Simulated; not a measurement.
# Nb2Se8Cu2Na4, r2SCAN: a self-consistent calculation at fixed positions

Program: an electronic-structure code (development build), plane waves with its own PAW datasets. The cell is a known structure type with other elements put in, at an estimated volume. It was generated, and needn't be a real material.

## Input

Lengths are in Å, energies in eV and positions fractional. Keys for the starting density, mixing and convergence are left out.

```yaml
crystal:
  lattice:
    - [-5.389594, 0.0, 0.0]
    - [2.694797, 0.0, 11.474195]
    - [2.694797, 6.474954, 0.0]
  atoms:
    - { symbol: Nb, position: [0.625, 0.25, 0.25] }
    - { symbol: Nb, position: [0.375, 0.75, 0.75] }
    - { symbol: Se, position: [0.8239, 0.362, 0.0498] }
    - { symbol: Se, position: [0.5381, 0.362, 0.4502] }
    - { symbol: Se, position: [0.9121, 0.138, 0.4502] }
    - { symbol: Se, position: [0.2259, 0.138, 0.0498] }
    - { symbol: Se, position: [0.1761, 0.638, 0.9502] }
    - { symbol: Se, position: [0.4619, 0.638, 0.5498] }
    - { symbol: Se, position: [0.0879, 0.862, 0.5498] }
    - { symbol: Se, position: [0.7741, 0.862, 0.9502] }
    - { symbol: Cu, position: [0.125, 0.25, 0.25] }
    - { symbol: Cu, position: [0.875, 0.75, 0.75] }
    - { symbol: Na, position: [0.1963, 0.3926, 0.75] }
    - { symbol: Na, position: [0.5537, 0.1074, 0.75] }
    - { symbol: Na, position: [0.8037, 0.6074, 0.25] }
    - { symbol: Na, position: [0.4463, 0.8926, 0.25] }
kpoints:
  mp_grid: { grid: [4, 2, 3], shift: [0.0, 0.5, 0.5] }
magnetization:
  spin_polarized: false
scf:
  occupations: { method: fermi_dirac }
  lower_state_search: "off"
hamiltonian:
  pseudopotentials: { kind: paw }
  xc: r2scan
basis:
  ecutwfc: 500
```

## Result

- Free energy: -72181.1750 eV per cell, -4511.3234 eV per atom (its zero depends on the PAW datasets)
- Energy extrapolated to zero smearing: -72181.1750 eV per cell
- Valence electrons: 228
- k-points at the start of the run: 12
- Spin: not polarised

Electrons near each atom are the smooth valence density's integral over a sphere (radii in Å: Nb 1.40, Se 1.40, Cu 1.40, Na 1.40). The spheres may overlap, only waves up to 11 Å⁻¹ are summed, and the values aren't ionic charges.

| Atom | Electrons |
|---|---|
| Nb 1 | 12.18 |
| Nb 2 | 12.18 |
| Se 3 | 15.39 |
| Se 4 | 15.39 |
| Se 5 | 15.39 |
| Se 6 | 15.39 |
| Se 7 | 15.39 |
| Se 8 | 15.39 |
| Se 9 | 15.39 |
| Se 10 | 15.39 |
| Cu 11 | 19.17 |
| Cu 12 | 19.17 |
| Na 13 | 8.09 |
| Na 14 | 8.09 |
| Na 15 | 8.09 |
| Na 16 | 8.09 |

Long-wave Fourier components of the smooth valence density, as its integral over the cell times exp(-iG·r), in electrons:

| h k l | d, Å | Re | Im |
|---|---|---|---|
| 0 2 0 | 5.737 | -67.8 | 0.00 |
| 0 1 1 | 5.639 | -62.8 | 0.00 |
| 0 1 -1 | 5.639 | 62.8 | 0.00 |
| 1 0 0 | 4.863 | 13.8 | 0.00 |
| 1 0 -1 | 4.863 | 13.8 | 0.00 |
| 1 -1 0 | 4.863 | 13.8 | 0.00 |
| 1 -1 -1 | 4.863 | -13.8 | 0.00 |
| 1 1 0 | 4.171 | 8.26 | 0.00 |
| 1 1 -1 | 4.171 | -8.26 | 0.00 |
| 1 -2 0 | 4.171 | 8.26 | 0.00 |
| 1 -2 -1 | 4.171 | 8.26 | 0.00 |
| 1 2 0 | 3.374 | -34.3 | 0.00 |
| 1 2 -1 | 3.374 | -34.3 | 0.00 |
| 1 -3 0 | 3.374 | -34.3 | 0.00 |

This state isn't known to be the ground state.
